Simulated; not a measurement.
# Cr2O7N2F2, PBE: a self-consistent calculation at fixed positions

Program: an electronic-structure code (development build), plane waves with its own PAW datasets. The cell is a known structure type with other elements put in, then strained and with its atoms displaced. It was generated, and needn't be a real material.

## Input

Lengths are in Å, energies in eV and positions fractional. Keys for the starting density, mixing and convergence are left out.

```yaml
crystal:
  lattice:
    - [-4.800416, -0.012564, -0.041719]
    - [0.039602, 0.022747, 4.510415]
    - [0.038095, 6.95114, 2.290099]
  atoms:
    - { symbol: Cr, position: [0.997766, 0.100679, 0.761066] }
    - { symbol: Cr, position: [0.002353, 0.898817, 0.242919] }
    - { symbol: O, position: [0.493318, 0.273091, 0.765221] }
    - { symbol: O, position: [0.491424, 0.050518, 0.232674] }
    - { symbol: O, position: [0.287839, 0.677841, 0.622551] }
    - { symbol: O, position: [0.717612, 0.284633, 0.385135] }
    - { symbol: O, position: [0.72752, 0.67502, 0.622119] }
    - { symbol: O, position: [0.28753, 0.300985, 0.381528] }
    - { symbol: "N", position: [0.496387, 0.552122, 0.678241] }
    - { symbol: "N", position: [0.496101, 0.212379, 0.334522] }
    - { symbol: F, position: [0.741378, 0.773638, 0.991704] }
    - { symbol: F, position: [0.25589, 0.758846, 0.001024] }
    - { symbol: O, position: [0.002847, 0.283112, 0.996854] }
kpoints:
  mp_grid: { grid: [4, 4, 3], shift: [0.5, 0.5, 0.0] }
magnetization:
  spin_polarized: false
scf:
  occupations: { method: fermi_dirac }
  lower_state_search: "off"
hamiltonian:
  pseudopotentials: { kind: paw }
  xc: pbe
basis:
  ecutwfc: 420
```

## Result

- Free energy: -13090.9765 eV per cell, -1006.9982 eV per atom (its zero depends on the PAW datasets)
- Energy extrapolated to zero smearing: -13090.6445 eV per cell
- Valence electrons: 94
- k-points at the start of the run: 24
- Spin: not polarised

Electrons near each atom are the smooth valence density's integral over a sphere (radii in Å: Cr 1.40, O 0.95, N 1.02, F 0.96). The spheres may overlap, only waves up to 11 Å⁻¹ are summed, and the values aren't ionic charges.

| Atom | Electrons |
|---|---|
| Cr 1 | 12.57 |
| Cr 2 | 12.58 |
| O 3 | 6.04 |
| O 4 | 6.09 |
| O 5 | 6.19 |
| O 6 | 6.11 |
| O 7 | 6.00 |
| O 8 | 6.16 |
| N 9 | 7.28 |
| N 10 | 7.49 |
| F 11 | 6.57 |
| F 12 | 6.56 |
| O 13 | 5.35 |

Long-wave Fourier components of the smooth valence density, as its integral over the cell times exp(-iG·r), in electrons:

| h k l | d, Å | Re | Im |
|---|---|---|---|
| 0 0 1 | 6.939 | 1.27 | 0.89 |
| 1 0 0 | 4.800 | 4.89 | -0.64 |
| 0 1 1 | 4.302 | 7.17 | -2.36 |
| 0 1 0 | 4.276 | 12.1 | -2.52 |
| 1 0 -1 | 3.957 | 12.0 | -0.33 |
| 1 0 1 | 3.938 | 10.2 | -0.21 |
| 0 0 2 | 3.470 | -14.9 | 1.34 |
| 0 1 2 | 3.245 | 4.36 | 16.8 |
| 1 -1 -1 | 3.233 | 12.1 | -2.51 |
| 1 -1 0 | 3.217 | 14.3 | -2.60 |
| 0 1 -1 | 3.213 | 8.10 | 17.2 |
| 1 1 1 | 3.175 | 11.3 | 2.17 |
| 1 1 0 | 3.170 | 14.1 | 3.94 |
| 1 0 -2 | 2.819 | -2.43 | 0.41 |

This state isn't known to be the ground state.
